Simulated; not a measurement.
# Pt4Sb3SnFe4, PBE with spin-orbit coupling: a self-consistent calculation at fixed positions

Program: an electronic-structure code (development build), plane waves with its own PAW datasets. The cell is a crystal's, with a point defect. It was generated, and needn't be a real material.

## Input

Lengths are in Å, energies in eV and positions fractional. Keys for the starting density, mixing and convergence are left out.

```yaml
crystal:
  lattice:
    - [6.438419, -0.049326, 0.145607]
    - [-0.049326, 6.583168, 0.052172]
    - [0.145607, 0.052172, 6.33432]
  atoms:
    - { symbol: Pt, position: [0.976404, 0.005263, 0.001734] }
    - { symbol: Pt, position: [0.504295, 0.981314, 0.519591] }
    - { symbol: Pt, position: [0.47315, 0.481862, 0.009911] }
    - { symbol: Pt, position: [0.997294, 0.522519, 0.515253] }
    - { symbol: Sb, position: [0.38232, 0.398174, 0.361059] }
    - { symbol: Sb, position: [0.111936, 0.605965, 0.860843] }
    - { symbol: Sn, position: [0.91345, 0.110776, 0.633513] }
    - { symbol: Sb, position: [0.662859, 0.889635, 0.119423] }
    - { symbol: Fe, position: [0.617841, 0.635986, 0.626873] }
    - { symbol: Fe, position: [0.887889, 0.400289, 0.138266] }
    - { symbol: Fe, position: [0.106979, 0.860101, 0.360393] }
    - { symbol: Fe, position: [0.404305, 0.093679, 0.875706] }
kpoints:
  mp_grid: { grid: [3, 3, 3], shift: [0.0, 0.5, 0.0] }
magnetization:
  noncollinear: true
  spin_orbit: true
scf:
  occupations: { method: fermi_dirac, width: 0.0298 }
hamiltonian:
  pseudopotentials: { kind: paw_fr }
  xc: pbe
basis:
  ecutwfc: 420
```

## Result

- Free energy: -93629.5429 eV per cell, -7802.4619 eV per atom (its zero depends on the PAW datasets)
- Energy extrapolated to zero smearing: -93629.4821 eV per cell
- Valence electrons: 195
- k-points at the start of the run: 14
- Spin: spinor wavefunctions, with every site's spin moment under 0.01 μB

Electrons near each atom are the smooth valence density's integral over a sphere (radii in Å: Pt 1.40, Sb 1.40, Sn 1.40, Fe 1.40). The spheres may overlap, only waves up to 11 Å⁻¹ are summed, and the values aren't ionic charges.

| Atom | Electrons |
|---|---|
| Pt 1 | 17.28 |
| Pt 2 | 16.89 |
| Pt 3 | 17.06 |
| Pt 4 | 17.11 |
| Sb 5 | 13.19 |
| Sb 6 | 13.19 |
| Sn 7 | 12.25 |
| Sb 8 | 13.33 |
| Fe 9 | 15.28 |
| Fe 10 | 15.20 |
| Fe 11 | 15.28 |
| Fe 12 | 15.27 |

Long-wave Fourier components of the smooth valence density, as its integral over the cell times exp(-iG·r), in electrons:

| h k l | d, Å | Re | Im |
|---|---|---|---|
| 0 1 0 | 6.582 | -1.20 | 8.26 |
| 1 0 0 | 6.433 | 3.68 | 2.55 |
| 0 0 1 | 6.329 | 1.83 | 0.81 |
| 1 -1 0 | 4.637 | 0.36 | 0.60 |
| 1 0 1 | 4.618 | 0.81 | -4.61 |
| 0 1 1 | 4.601 | 1.67 | -6.60 |
| 1 1 0 | 4.565 | -4.78 | 6.68 |
| 0 1 -1 | 4.524 | 3.98 | -15.9 |
| 1 0 -1 | 4.412 | -1.62 | 8.77 |
| 1 1 1 | 3.782 | 21.2 | -2.29 |
| 1 -1 1 | 3.779 | 13.6 | -0.81 |
| 1 -1 -1 | 3.703 | 18.2 | 5.48 |
| 1 1 -1 | 3.627 | 9.90 | 16.5 |
| 0 2 0 | 3.291 | 58.7 | 2.22 |

A later search on this cell and these settings reached a state 391 meV per atom lower, so the state above isn't the ground state.
